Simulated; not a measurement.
# Ce12Ru4, r2SCAN: a self-consistent calculation at fixed positions

Program: an electronic-structure code (development build), plane waves with its own PAW datasets. The cell is strained, with displaced atoms. It was generated, and needn't be a real material.

## Input

Lengths are in Å, energies in eV and positions fractional. Keys for the starting density, mixing and convergence are left out.

```yaml
crystal:
  lattice:
    - [7.36795127, 0.13945676, -0.04837756]
    - [0.18992848, 10.14021208, -0.27360173]
    - [-0.0428798, -0.17806443, 6.43806812]
  atoms:
    - { symbol: Ce, position: [0.17444225, 0.06745003, 0.67754288] }
    - { symbol: Ce, position: [0.32293448, 0.93673619, 0.16576969] }
    - { symbol: Ce, position: [0.67044226, 0.43363643, 0.82541905] }
    - { symbol: Ce, position: [0.83227692, 0.56565667, 0.33121772] }
    - { symbol: Ce, position: [0.82916012, 0.93700377, 0.33062086] }
    - { symbol: Ce, position: [0.66907245, 0.06520806, 0.83600723] }
    - { symbol: Ce, position: [0.33005817, 0.56379546, 0.15698553] }
    - { symbol: Ce, position: [0.17290684, 0.43990628, 0.66388503] }
    - { symbol: Ce, position: [0.04260495, 0.254729, 0.156469] }
    - { symbol: Ce, position: [0.45206377, 0.74568642, 0.64220839] }
    - { symbol: Ce, position: [0.5497381, 0.25103377, 0.35541255] }
    - { symbol: Ce, position: [0.9576014, 0.75123592, 0.85559816] }
    - { symbol: Ru, position: [0.36085314, 0.24881727, 0.97284746] }
    - { symbol: Ru, position: [0.13109171, 0.75371223, 0.46939141] }
    - { symbol: Ru, position: [0.86717733, 0.25359146, 0.53205645] }
    - { symbol: Ru, position: [0.62826893, 0.7495589, 0.04334618] }
kpoints:
  mp_grid: { grid: [3, 2, 3], shift: [0.5, 0.0, 0.5] }
magnetization:
  spin_polarized: false
scf:
  occupations: { method: fermi_dirac }
  lower_state_search: standard
hamiltonian:
  pseudopotentials: { kind: paw }
  xc: r2scan
basis:
  ecutwfc: 500
```

## Result

- Free energy: -102640.7235 eV per cell, -6415.0452 eV per atom (its zero depends on the PAW datasets)
- Energy extrapolated to zero smearing: -102639.7105 eV per cell
- Valence electrons: 208
- k-points at the start of the run: 10
- Spin: not polarised

Electrons near each atom are the smooth valence density's integral over a sphere (radii in Å: Ce 1.40, Ru 1.40). The spheres may overlap, only waves up to 11 Å⁻¹ are summed, and the values aren't ionic charges.

| Atom | Electrons |
|---|---|
| Ce 1 | 9.32 |
| Ce 2 | 9.30 |
| Ce 3 | 9.32 |
| Ce 4 | 9.31 |
| Ce 5 | 9.32 |
| Ce 6 | 9.30 |
| Ce 7 | 9.31 |
| Ce 8 | 9.31 |
| Ce 9 | 9.44 |
| Ce 10 | 9.42 |
| Ce 11 | 9.45 |
| Ce 12 | 9.39 |
| Ru 13 | 15.22 |
| Ru 14 | 15.22 |
| Ru 15 | 15.26 |
| Ru 16 | 15.18 |

Long-wave Fourier components of the smooth valence density, as its integral over the cell times exp(-iG·r), in electrons:

| h k l | d, Å | Re | Im |
|---|---|---|---|
| 0 1 0 | 10.123 | -0.61 | -0.21 |
| 1 0 0 | 7.364 | 0.51 | -0.95 |
| 0 0 1 | 6.431 | 0.09 | -1.26 |
| 1 1 0 | 6.063 | 0.67 | -0.55 |
| 1 -1 0 | 5.853 | -0.57 | -0.23 |
| 0 1 -1 | 5.566 | -6.42 | 0.52 |
| 0 1 1 | 5.300 | 8.19 | -0.14 |
| 0 2 0 | 5.062 | -40.8 | 0.55 |
| 1 0 -1 | 4.872 | -32.4 | -1.51 |
| 1 0 1 | 4.816 | -29.7 | -1.52 |
| 1 1 -1 | 4.507 | -31.1 | -1.16 |
| 1 -1 1 | 4.377 | 32.7 | -0.32 |
| 1 1 1 | 4.322 | -31.9 | 1.54 |
| 1 -1 -1 | 4.282 | 30.4 | 1.32 |

This state isn't known to be the ground state.
